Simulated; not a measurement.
# Pd2Tl4, PBE: a self-consistent calculation at fixed positions

Program: an electronic-structure code (development build), plane waves with its own PAW datasets. The cell is a known structure type with other elements put in, then strained and with its atoms displaced. It was generated, and needn't be a real material.

## Input

Lengths are in Å, energies in eV and positions fractional. Keys for the starting density, mixing and convergence are left out.

```yaml
crystal:
  lattice:
    - [-0.130253, 0.016458, 5.453087]
    - [3.593168, -3.530739, 2.631443]
    - [3.722769, 3.530087, -2.800307]
  atoms:
    - { symbol: Pd, position: [0.253661, 0.970436, 0.014967] }
    - { symbol: Pd, position: [0.701636, 0.961541, 0.987769] }
    - { symbol: Tl, position: [0.621786, 0.464762, 0.840671] }
    - { symbol: Tl, position: [0.161122, 0.190934, 0.554651] }
    - { symbol: Tl, position: [0.337455, 0.4263, 0.164818] }
    - { symbol: Tl, position: [0.770458, 0.883789, 0.497909] }
kpoints:
  mp_grid: { grid: [4, 4, 4], shift: [0.5, 0.0, 0.0] }
magnetization:
  spin_polarized: false
scf:
  occupations: { method: fermi_dirac }
  lower_state_search: "off"
hamiltonian:
  pseudopotentials: { kind: paw }
  xc: pbe
basis:
  ecutwfc: 420
```

## Result

- Free energy: -59722.1350 eV per cell, -9953.6892 eV per atom (its zero depends on the PAW datasets)
- Energy extrapolated to zero smearing: -59722.0983 eV per cell
- Valence electrons: 88
- k-points at the start of the run: 32
- Spin: not polarised

Electrons near each atom are the smooth valence density's integral over a sphere (radii in Å: Pd 1.40, Tl 1.40). The spheres may overlap, only waves up to 11 Å⁻¹ are summed, and the values aren't ionic charges.

| Atom | Electrons |
|---|---|
| Pd 1 | 17.32 |
| Pd 2 | 17.32 |
| Tl 3 | 11.28 |
| Tl 4 | 11.31 |
| Tl 5 | 11.30 |
| Tl 6 | 11.31 |

Long-wave Fourier components of the smooth valence density, as its integral over the cell times exp(-iG·r), in electrons:

| h k l | d, Å | Re | Im |
|---|---|---|---|
| 0 0 1 | 5.085 | 21.5 | 2.82 |
| 0 1 0 | 5.085 | 22.3 | -2.92 |
| 1 0 -1 | 4.470 | -4.77 | -2.92 |
| 1 0 0 | 4.330 | -10.1 | -0.81 |
| 1 1 -1 | 4.305 | -2.28 | -3.80 |
| 1 1 0 | 4.274 | -7.20 | 2.72 |
| 0 1 1 | 3.655 | 9.83 | 4.79 |
| 0 1 -1 | 3.539 | 7.82 | 4.15 |
| 1 -1 -1 | 2.846 | -14.5 | -6.86 |
| 1 0 -2 | 2.839 | 19.8 | 6.38 |
| 1 -1 0 | 2.781 | 16.8 | 3.63 |
| 1 1 -2 | 2.768 | -14.6 | -7.25 |
| 1 1 1 | 2.743 | 14.3 | 1.80 |
| 1 2 0 | 2.736 | -19.6 | -3.19 |

This state isn't known to be the ground state.
